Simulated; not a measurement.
# Na2H4P2, ωPBEh: a self-consistent calculation at fixed positions

Program: an electronic-structure code (development build), plane waves with its own PAW datasets. The cell is a known structure type with other elements put in, at an estimated volume. It was generated, and needn't be a real material.

## Input

Lengths are in Å, energies in eV and positions fractional. Keys for the starting density, mixing and convergence are left out.

```yaml
crystal:
  lattice:
    - [-2.419511, 2.419511, 3.394643]
    - [2.419511, -2.419511, 3.394643]
    - [2.419511, 2.419511, -3.394643]
  atoms:
    - { symbol: Na, position: [0.5, 0.5, 0.0] }
    - { symbol: Na, position: [0.25, 0.75, 0.5] }
    - { symbol: H, position: [0.375, 0.2489, 0.3739] }
    - { symbol: H, position: [0.7511, 0.125, 0.1261] }
    - { symbol: H, position: [0.875, 0.0011, 0.6261] }
    - { symbol: H, position: [0.9989, 0.625, 0.8739] }
    - { symbol: P, position: [0.0, 0.0, 0.0] }
    - { symbol: P, position: [0.75, 0.25, 0.5] }
kpoints:
  mp_grid: { grid: [3, 3, 3], shift: [0, 0, 0] }
magnetization:
  spin_polarized: false
scf:
  occupations: { method: cold, width: 0.0134 }
hamiltonian:
  pseudopotentials: { kind: paw }
  xc: wpbeh
basis:
  ecutwfc: 420
```

## Result

The hybrid ran on the mesh above. Its free energy and density were then corrected to a 5×5×5 mesh, by adding the change that a PBE run showed between the two meshes.

- Free energy: -4547.1150 eV per cell, -568.3894 eV per atom (its zero depends on the PAW datasets)
- Valence electrons: 32
- k-points at the start of the run: 6
- Spin: not polarised

Electrons near each atom are the smooth valence density's integral over a sphere (radii in Å: Na 1.40, H 0.66, P 1.39). The spheres may overlap, only waves up to 11 Å⁻¹ are summed, and the values aren't ionic charges.

| Atom | Electrons |
|---|---|
| Na 1 | 8.37 |
| Na 2 | 8.37 |
| H 3 | 0.73 |
| H 4 | 0.73 |
| H 5 | 0.73 |
| H 6 | 0.73 |
| P 7 | 5.12 |
| P 8 | 5.12 |

Long-wave Fourier components of the smooth valence density, as its integral over the cell times exp(-iG·r), in electrons:

| h k l | d, Å | Re | Im |
|---|---|---|---|
| 0 1 0 | 3.941 | -3.67 | 3.67 |
| 0 1 -1 | 3.941 | -3.67 | -3.67 |
| 1 0 0 | 3.941 | -3.67 | -3.67 |
| 1 0 -1 | 3.941 | -3.67 | 3.67 |
| 1 -1 1 | 2.420 | 12.9 | 0.00 |
| 1 -1 -1 | 2.420 | 12.9 | 0.00 |
| 0 2 -1 | 2.410 | 13.9 | -1.52 |
| 1 1 0 | 2.410 | 13.9 | 1.52 |
| 1 1 -2 | 2.410 | 13.9 | 1.52 |
| 2 0 -1 | 2.410 | 13.9 | -1.52 |
| 0 1 1 | 2.062 | -6.08 | -4.82 |
| 0 1 -2 | 2.062 | -4.82 | 6.08 |
| 1 0 1 | 2.062 | -4.82 | 6.08 |
| 1 0 -2 | 2.062 | -6.08 | -4.82 |

This state isn't known to be the ground state.
